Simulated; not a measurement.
# Mo2Cd2N8, r2SCAN: a self-consistent calculation at fixed positions

Program: an electronic-structure code (development build), plane waves with its own PAW datasets. The cell is a slab in vacuum. It was generated, and needn't be a real material.

## Input

Lengths are in Å, energies in eV and positions fractional. Keys for the starting density, mixing and convergence are left out.

```yaml
crystal:
  lattice:
    - [8.241104, 0.0, 0.0]
    - [-3.214604, -6.48758, 0.0]
    - [0.0, 0.0, 20.30964339]
  atoms:
    - { symbol: Mo, position: [0.86082, 0.164791, 0.45112878] }
    - { symbol: Mo, position: [0.273604, 0.638574, 0.46573199] }
    - { symbol: Cd, position: [0.777528, 0.615267, 0.46900963] }
    - { symbol: Cd, position: [0.357048, 0.175038, 0.44281252] }
    - { symbol: "N", position: [0.702918, 0.284822, 0.47155318] }
    - { symbol: "N", position: [0.772722, 0.915228, 0.48716799] }
    - { symbol: "N", position: [0.440037, 0.490613, 0.45500379] }
    - { symbol: "N", position: [0.390994, 0.87933, 0.43125024] }
    - { symbol: "N", position: [0.046859, 0.309757, 0.51521384] }
    - { symbol: "N", position: [0.035931, 0.724076, 0.50242316] }
    - { symbol: "N", position: [0.321099, 0.143216, 0.55153261] }
    - { symbol: "N", position: [0.349817, 0.725659, 0.56874976] }
kpoints:
  mp_grid: { grid: [3, 3, 1], shift: [0.5, 0.0, 0.0] }
magnetization:
  spin_polarized: false
scf:
  occupations: { method: fermi_dirac }
hamiltonian:
  pseudopotentials: { kind: paw }
  xc: r2scan
basis:
  ecutwfc: 500
```

## Result

- Free energy: -29523.8777 eV per cell, -2460.3231 eV per atom (its zero depends on the PAW datasets)
- Energy extrapolated to zero smearing: -29523.6653 eV per cell
- Valence electrons: 108
- k-points at the start of the run: 5
- Spin: not polarised

Electrons near each atom are the smooth valence density's integral over a sphere (radii in Å: Mo 1.40, Cd 1.40, N 1.02). The spheres may overlap, only waves up to 11 Å⁻¹ are summed, and the values aren't ionic charges.

| Atom | Electrons |
|---|---|
| Mo 1 | 13.34 |
| Mo 2 | 12.94 |
| Cd 3 | 18.80 |
| Cd 4 | 18.73 |
| N 5 | 4.68 |
| N 6 | 4.80 |
| N 7 | 4.59 |
| N 8 | 4.90 |
| N 9 | 4.52 |
| N 10 | 4.39 |
| N 11 | 4.12 |
| N 12 | 4.18 |

Long-wave Fourier components of the smooth valence density, as its integral over the cell times exp(-iG·r), in electrons:

| h k l | d, Å | Re | Im |
|---|---|---|---|
| 0 0 1 | 20.310 | -103 | -18.1 |
| 0 0 2 | 10.155 | 88.0 | 33.6 |
| 1 0 0 | 7.384 | -6.88 | -5.05 |
| 1 0 1 | 6.940 | 6.75 | 6.98 |
| 1 0 -1 | 6.940 | 4.39 | 0.41 |
| 0 0 3 | 6.770 | -66.8 | -44.4 |
| 1 -1 0 | 6.515 | 0.23 | -9.02 |
| 0 1 0 | 6.488 | -5.43 | -3.18 |
| 1 -1 1 | 6.203 | -4.00 | 7.42 |
| 1 -1 -1 | 6.203 | 2.97 | 9.72 |
| 0 1 1 | 6.180 | 1.89 | 2.38 |
| 0 1 -1 | 6.180 | 9.95 | 2.78 |
| 1 0 2 | 5.972 | -4.46 | -6.01 |
| 1 0 -2 | 5.972 | 0.49 | 5.96 |

This state isn't known to be the ground state.
